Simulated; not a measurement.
# O, PBE: a self-consistent calculation at fixed positions

Program: an electronic-structure code (development build), plane waves with its own PAW datasets. The system is an isolated atom, molecule or cluster in a periodic box.

## Input

Lengths are in Å, energies in eV and positions fractional. Keys for the starting density, mixing and convergence are left out.

```yaml
crystal:
  lattice:
    - [5.487615, 0.0, 0.0]
    - [0.0, 8.279611, 0.0]
    - [0.0, 0.0, 7.280258]
  atoms:
    - { symbol: O, position: [0.589089, 0.538092, 0.680594] }
kpoints:
  mp_grid: { grid: [1, 1, 1], shift: [0.0, 0.0, 0.0] }
magnetization:
  spin_polarized: false
scf:
  occupations: { method: fermi_dirac }
  lower_state_search: "off"
hamiltonian:
  pseudopotentials: { kind: paw }
  xc: pbe
basis:
  ecutwfc: 420
```

## Result

- Free energy: -560.3292 eV per cell, -560.3292 eV per atom (its zero depends on the PAW datasets)
- Energy extrapolated to zero smearing: -560.1382 eV per cell
- Valence electrons: 6
- k-points at the start of the run: 1
- Spin: not polarised

Electrons near each atom are the smooth valence density's integral over a sphere (radii in Å: O 0.95). The spheres may overlap, only waves up to 11 Å⁻¹ are summed, and the values aren't ionic charges.

| Atom | Electrons |
|---|---|
| O 1 | 5.00 |

Long-wave Fourier components of the smooth valence density, as its integral over the cell times exp(-iG·r), in electrons:

| h k l | d, Å | Re | Im |
|---|---|---|---|
| 0 1 0 | 8.280 | -5.53 | 1.35 |
| 0 0 1 | 7.280 | -2.37 | 5.09 |
| 1 0 0 | 5.488 | -4.53 | 2.84 |
| 0 1 1 | 5.467 | 1.04 | -5.24 |
| 0 1 -1 | 5.467 | 3.34 | 4.17 |
| 1 1 0 | 4.574 | 3.55 | -3.65 |
| 1 -1 0 | 4.574 | 4.83 | -1.60 |
| 1 0 1 | 4.382 | -0.62 | -4.98 |
| 1 0 -1 | 4.382 | 4.22 | 2.73 |
| 0 2 0 | 4.140 | 4.36 | -2.26 |
| 1 1 1 | 3.873 | 1.70 | 4.48 |
| 1 1 -1 | 3.873 | -4.52 | -1.58 |
| 1 -1 1 | 3.873 | -0.55 | 4.76 |
| 1 -1 -1 | 3.873 | -3.29 | -3.48 |

This state isn't known to be the ground state.
